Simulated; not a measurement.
# Ta4Sb4Mn4, PBE: a self-consistent calculation at fixed positions

Program: an electronic-structure code (development build), plane waves with its own PAW datasets. The cell is disordered. It was generated, and needn't be a real material.

## Input

Lengths are in Å, energies in eV and positions fractional. Keys for the starting density, mixing and convergence are left out.

```yaml
crystal:
  lattice:
    - [6.679472, -0.090483, 0.843813]
    - [-0.42716, 6.416679, -1.335212]
    - [-1.538117, 0.330604, 5.517951]
  atoms:
    - { symbol: Ta, position: [0.18839, 0.880004, 0.836699] }
    - { symbol: Ta, position: [0.856432, 0.518815, 0.482633] }
    - { symbol: Sb, position: [0.998254, 0.530917, 0.966001] }
    - { symbol: Sb, position: [0.057385, 0.817682, 0.286641] }
    - { symbol: Sb, position: [0.423166, 0.671997, 0.378475] }
    - { symbol: Sb, position: [0.853314, 0.204879, 0.12254] }
    - { symbol: Mn, position: [0.256582, 0.155572, 0.40628] }
    - { symbol: Mn, position: [0.769913, 0.907065, 0.526507] }
    - { symbol: Mn, position: [0.024789, 0.217, 0.707247] }
    - { symbol: Mn, position: [0.52206, 0.005747, 0.18445] }
    - { symbol: Ta, position: [0.604511, 0.239972, 0.711217] }
    - { symbol: Ta, position: [0.59469, 0.683754, 0.86102] }
kpoints:
  mp_grid: { grid: [3, 3, 3], shift: [0.0, 0.5, 0.5] }
magnetization:
  spin_polarized: false
scf:
  occupations: { method: fermi_dirac, width: 0.0121 }
  lower_state_search: "off"
hamiltonian:
  pseudopotentials: { kind: paw }
  xc: pbe
basis:
  ecutwfc: 420
```

## Result

- Free energy: -81248.9259 eV per cell, -6770.7438 eV per atom (its zero depends on the PAW datasets)
- Energy extrapolated to zero smearing: -81248.9231 eV per cell
- Valence electrons: 172
- k-points at the start of the run: 14
- Spin: not polarised

Electrons near each atom are the smooth valence density's integral over a sphere (radii in Å: Ta 1.40, Sb 1.40, Mn 1.40). The spheres may overlap, only waves up to 11 Å⁻¹ are summed, and the values aren't ionic charges.

| Atom | Electrons |
|---|---|
| Ta 1 | 10.98 |
| Ta 2 | 11.23 |
| Sb 3 | 13.68 |
| Sb 4 | 13.63 |
| Sb 5 | 13.21 |
| Sb 6 | 13.40 |
| Mn 7 | 14.45 |
| Mn 8 | 14.67 |
| Mn 9 | 14.69 |
| Mn 10 | 14.57 |
| Ta 11 | 11.05 |
| Ta 12 | 10.95 |

Long-wave Fourier components of the smooth valence density, as its integral over the cell times exp(-iG·r), in electrons:

| h k l | d, Å | Re | Im |
|---|---|---|---|
| 1 0 0 | 6.610 | 15.9 | 11.0 |
| 0 1 0 | 6.470 | 19.1 | 3.54 |
| 0 0 1 | 5.621 | -14.0 | -5.46 |
| 1 -1 0 | 4.938 | -14.3 | 3.08 |
| 1 0 -1 | 4.669 | 13.1 | -6.50 |
| 0 1 -1 | 4.569 | -18.3 | 11.6 |
| 1 1 0 | 4.363 | -5.66 | -17.7 |
| 0 1 1 | 3.978 | 2.76 | -12.5 |
| 1 0 1 | 3.978 | -3.57 | 8.70 |
| 1 1 -1 | 3.838 | -4.77 | -6.49 |
| 1 -1 -1 | 3.736 | -24.2 | -9.64 |
| 1 -1 1 | 3.684 | -30.3 | 10.8 |
| 2 0 0 | 3.305 | 16.6 | -3.36 |
| 0 2 0 | 3.235 | -14.0 | -15.3 |

This state isn't known to be the ground state.
